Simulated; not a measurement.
# Cd2F4, PBE0: a self-consistent calculation at fixed positions

Program: an electronic-structure code (development build), plane waves with its own PAW datasets. The cell is a known structure type with other elements put in, at an estimated volume. It was generated, and needn't be a real material.

## Input

Lengths are in Å, energies in eV and positions fractional. Keys for the starting density, mixing and convergence are left out.

```yaml
crystal:
  lattice:
    - [4.932232, 0.0, 0.0]
    - [0.0, 4.932232, 0.0]
    - [0.0, 0.0, 3.218817]
  atoms:
    - { symbol: Cd, position: [0.0, 0.0, 0.0] }
    - { symbol: Cd, position: [0.5, 0.5, 0.5] }
    - { symbol: F, position: [0.3028, 0.3028, 0.0] }
    - { symbol: F, position: [0.1972, 0.8028, 0.5] }
    - { symbol: F, position: [0.6972, 0.6972, 0.0] }
    - { symbol: F, position: [0.8028, 0.1972, 0.5] }
kpoints:
  mp_grid: { grid: [2, 2, 4], shift: [0, 0, 0] }
magnetization:
  spin_polarized: false
scf:
  occupations: { method: fermi_dirac }
hamiltonian:
  pseudopotentials: { kind: paw }
  xc: pbe0
basis:
  ecutwfc: 420
```

## Result

The hybrid ran on the mesh above. Its free energy and density were then corrected to a 4×4×6 mesh, by adding the change that a PBE run showed between the two meshes.

- Free energy: -19749.3394 eV per cell, -3291.5566 eV per atom (its zero depends on the PAW datasets)
- Valence electrons: 68
- k-points at the start of the run: 9
- Spin: not polarised

Electrons near each atom are the smooth valence density's integral over a sphere (radii in Å: Cd 1.40, F 0.96). The spheres may overlap, only waves up to 11 Å⁻¹ are summed, and the values aren't ionic charges.

| Atom | Electrons |
|---|---|
| Cd 1 | 18.99 |
| Cd 2 | 18.99 |
| F 3 | 6.81 |
| F 4 | 6.81 |
| F 5 | 6.81 |
| F 6 | 6.81 |

Long-wave Fourier components of the smooth valence density, as its integral over the cell times exp(-iG·r), in electrons:

| h k l | d, Å | Re | Im |
|---|---|---|---|
| 1 1 0 | 3.488 | 31.8 | 0.00 |
| 1 -1 0 | 3.488 | 31.8 | 0.00 |
| 0 1 1 | 2.696 | 18.3 | 0.00 |
| 0 1 -1 | 2.696 | 18.3 | 0.00 |
| 1 0 1 | 2.696 | 18.3 | 0.00 |
| 1 0 -1 | 2.696 | 18.3 | 0.00 |
| 0 2 0 | 2.466 | 8.01 | 0.00 |
| 2 0 0 | 2.466 | 8.01 | 0.00 |
| 1 1 1 | 2.365 | -16.9 | 0.00 |
| 1 1 -1 | 2.365 | -16.9 | 0.00 |
| 1 -1 1 | 2.365 | 16.9 | 0.00 |
| 1 -1 -1 | 2.365 | 16.9 | 0.00 |
| 1 2 0 | 2.206 | 10.4 | 0.00 |
| 1 -2 0 | 2.206 | -10.4 | 0.00 |

This state isn't known to be the ground state.
